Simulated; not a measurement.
# O8Mg2Na4Si2, a composed functional: a self-consistent calculation at fixed positions

Program: an electronic-structure code (development build), plane waves with its own PAW datasets. The cell is strained, with displaced atoms. It was generated, and needn't be a real material.

## Input

Lengths are in Å, energies in eV and positions fractional. Keys for the starting density, mixing and convergence are left out.

```yaml
crystal:
  lattice:
    - [7.10551, -0.076058, -0.044251]
    - [-0.059458, 5.52512, -0.0416]
    - [-0.030395, -0.03993, 5.29495]
  atoms:
    - { symbol: O, position: [0.717229, 0.616719, 0.449093] }
    - { symbol: O, position: [0.229335, 0.363411, 0.955752] }
    - { symbol: O, position: [0.274009, 0.728299, 0.303006] }
    - { symbol: O, position: [0.767535, 0.308765, 0.805556] }
    - { symbol: Mg, position: [0.999649, 0.168459, 0.990142] }
    - { symbol: Mg, position: [0.515471, 0.801875, 0.518258] }
    - { symbol: O, position: [0.94724, 0.217103, 0.345745] }
    - { symbol: O, position: [0.430747, 0.789422, 0.837203] }
    - { symbol: O, position: [0.577537, 0.137666, 0.442114] }
    - { symbol: O, position: [0.059541, 0.834018, 0.918842] }
    - { symbol: Na, position: [0.498565, 0.169887, 0.972241] }
    - { symbol: Na, position: [0.990085, 0.80698, 0.532015] }
    - { symbol: Na, position: [0.733125, 0.694518, 0.96079] }
    - { symbol: Na, position: [0.26611, 0.309605, 0.462691] }
    - { symbol: Si, position: [0.258541, 0.696049, 0.014967] }
    - { symbol: Si, position: [0.762689, 0.290208, 0.512721] }
kpoints:
  mp_grid: { grid: [3, 3, 4], shift: [0.5, 0.0, 0.0] }
magnetization:
  spin_polarized: false
scf:
  occupations: { method: fermi_dirac, width: 0.0122 }
  lower_state_search: "off"
hamiltonian:
  pseudopotentials: { kind: paw }
  xc: { exchange: { slater: 0.41, rpw86: 0.59 }, correlation: pbe }
basis:
  ecutwfc: 420
```

## Result

- Free energy: -15515.7664 eV per cell, -969.7354 eV per atom (its zero depends on the PAW datasets)
- Energy extrapolated to zero smearing: -15515.7664 eV per cell
- Valence electrons: 112
- k-points at the start of the run: 19
- Spin: not polarised

Electrons near each atom are the smooth valence density's integral over a sphere (radii in Å: O 0.95, Mg 1.40, Na 1.40, Si 1.40). The spheres may overlap, only waves up to 11 Å⁻¹ are summed, and the values aren't ionic charges.

| Atom | Electrons |
|---|---|
| O 1 | 5.72 |
| O 2 | 5.68 |
| O 3 | 5.87 |
| O 4 | 5.87 |
| Mg 5 | 9.83 |
| Mg 6 | 10.40 |
| O 7 | 5.79 |
| O 8 | 5.87 |
| O 9 | 5.85 |
| O 10 | 5.79 |
| Na 11 | 8.51 |
| Na 12 | 8.55 |
| Na 13 | 8.38 |
| Na 14 | 8.30 |
| Si 15 | 6.70 |
| Si 16 | 7.05 |

Long-wave Fourier components of the smooth valence density, as the integral over the cell of the density times exp(-iG·r), in electrons:

| h k l | d, Å | Re | Im |
|---|---|---|---|
| 1 0 0 | 7.104 | -1.77 | 1.32 |
| 0 1 0 | 5.524 | 4.81 | 1.54 |
| 0 0 1 | 5.294 | -0.42 | 5.13 |
| 1 -1 0 | 4.407 | 1.78 | 5.24 |
| 1 1 0 | 4.316 | -0.95 | -6.20 |
| 1 0 -1 | 4.270 | 12.4 | -0.79 |
| 1 0 1 | 4.220 | 0.91 | -5.97 |
| 0 1 -1 | 3.852 | 5.63 | -9.38 |
| 0 1 1 | 3.793 | -2.62 | -7.15 |
| 2 0 0 | 3.552 | 7.20 | -1.52 |
| 1 -1 1 | 3.395 | 7.46 | -1.70 |
| 1 -1 -1 | 3.379 | -2.86 | -0.87 |
| 1 1 -1 | 3.377 | 1.74 | -1.39 |
| 1 1 1 | 3.314 | 4.18 | -2.11 |

This state isn't known to be the ground state.
